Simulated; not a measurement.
# NaRhRb2F6, r2SCAN0: a self-consistent calculation at fixed positions

Program: an electronic-structure code (development build), plane waves with its own PAW datasets. The cell matches entry 1539956 of the Crystallography Open Database, at 0.992 times its volume per atom.

## Input

Lengths are in Å, energies in eV and positions fractional. Keys for the starting density, mixing and convergence are left out.

```yaml
crystal:
  lattice:
    - [0.0, 4.235072, 4.235072]
    - [4.235072, 0.0, 4.235072]
    - [4.235072, 4.235072, 0.0]
  atoms:
    - { symbol: Na, position: [0.5, 0.5, 0.5] }
    - { symbol: Rh, position: [0.0, 0.0, 0.0] }
    - { symbol: Rb, position: [0.25, 0.25, 0.25] }
    - { symbol: Rb, position: [0.75, 0.75, 0.75] }
    - { symbol: F, position: [0.766, 0.234, 0.234] }
    - { symbol: F, position: [0.234, 0.766, 0.234] }
    - { symbol: F, position: [0.234, 0.766, 0.766] }
    - { symbol: F, position: [0.766, 0.234, 0.766] }
    - { symbol: F, position: [0.234, 0.234, 0.766] }
    - { symbol: F, position: [0.766, 0.766, 0.234] }
kpoints:
  mp_grid: { grid: [2, 2, 2], shift: [0, 0, 0] }
magnetization:
  spin_polarized: false
scf:
  occupations: { method: fermi_dirac }
hamiltonian:
  pseudopotentials: { kind: paw }
  xc: r2scan0
basis:
  ecutwfc: 500
```

## Result

The hybrid ran on the mesh above. Its free energy and density were then corrected to a 4×4×4 mesh, by adding the change that an r2SCAN run showed between the two meshes.

- Free energy: -19323.2077 eV per cell, -1932.3208 eV per atom (its zero depends on the PAW datasets)
- Valence electrons: 86
- k-points at the start of the run: 3
- Spin: not polarised

Electrons near each atom are the smooth valence density's integral over a sphere (radii in Å: Na 1.40, Rh 1.40, Rb 1.40, F 0.96). The spheres may overlap, only waves up to 11 Å⁻¹ are summed, and the values aren't ionic charges.

| Atom | Electrons |
|---|---|
| Na 1 | 8.44 |
| Rh 2 | 16.58 |
| Rb 3 | 7.46 |
| Rb 4 | 7.46 |
| F 5 | 6.77 |
| F 6 | 6.77 |
| F 7 | 6.77 |
| F 8 | 6.77 |
| F 9 | 6.77 |
| F 10 | 6.77 |

Long-wave Fourier components of the smooth valence density, as its integral over the cell times exp(-iG·r), in electrons:

| h k l | d, Å | Re | Im |
|---|---|---|---|
| 0 0 1 | 4.890 | 9.91 | 0.00 |
| 0 1 0 | 4.890 | 9.91 | 0.00 |
| 1 0 0 | 4.890 | 9.91 | 0.00 |
| 1 1 1 | 4.890 | 9.91 | 0.00 |
| 0 1 1 | 4.235 | 21.6 | 0.00 |
| 1 0 1 | 4.235 | 21.6 | 0.00 |
| 1 1 0 | 4.235 | 21.6 | 0.00 |
| 0 1 -1 | 2.995 | 14.8 | 0.00 |
| 1 0 -1 | 2.995 | 14.8 | 0.00 |
| 1 1 2 | 2.995 | 14.8 | 0.00 |
| 1 2 1 | 2.995 | 14.8 | 0.00 |
| 1 -1 0 | 2.995 | 14.8 | 0.00 |
| 2 1 1 | 2.995 | 14.8 | 0.00 |
| 0 1 2 | 2.554 | 1.90 | 0.00 |

This state isn't known to be the ground state.
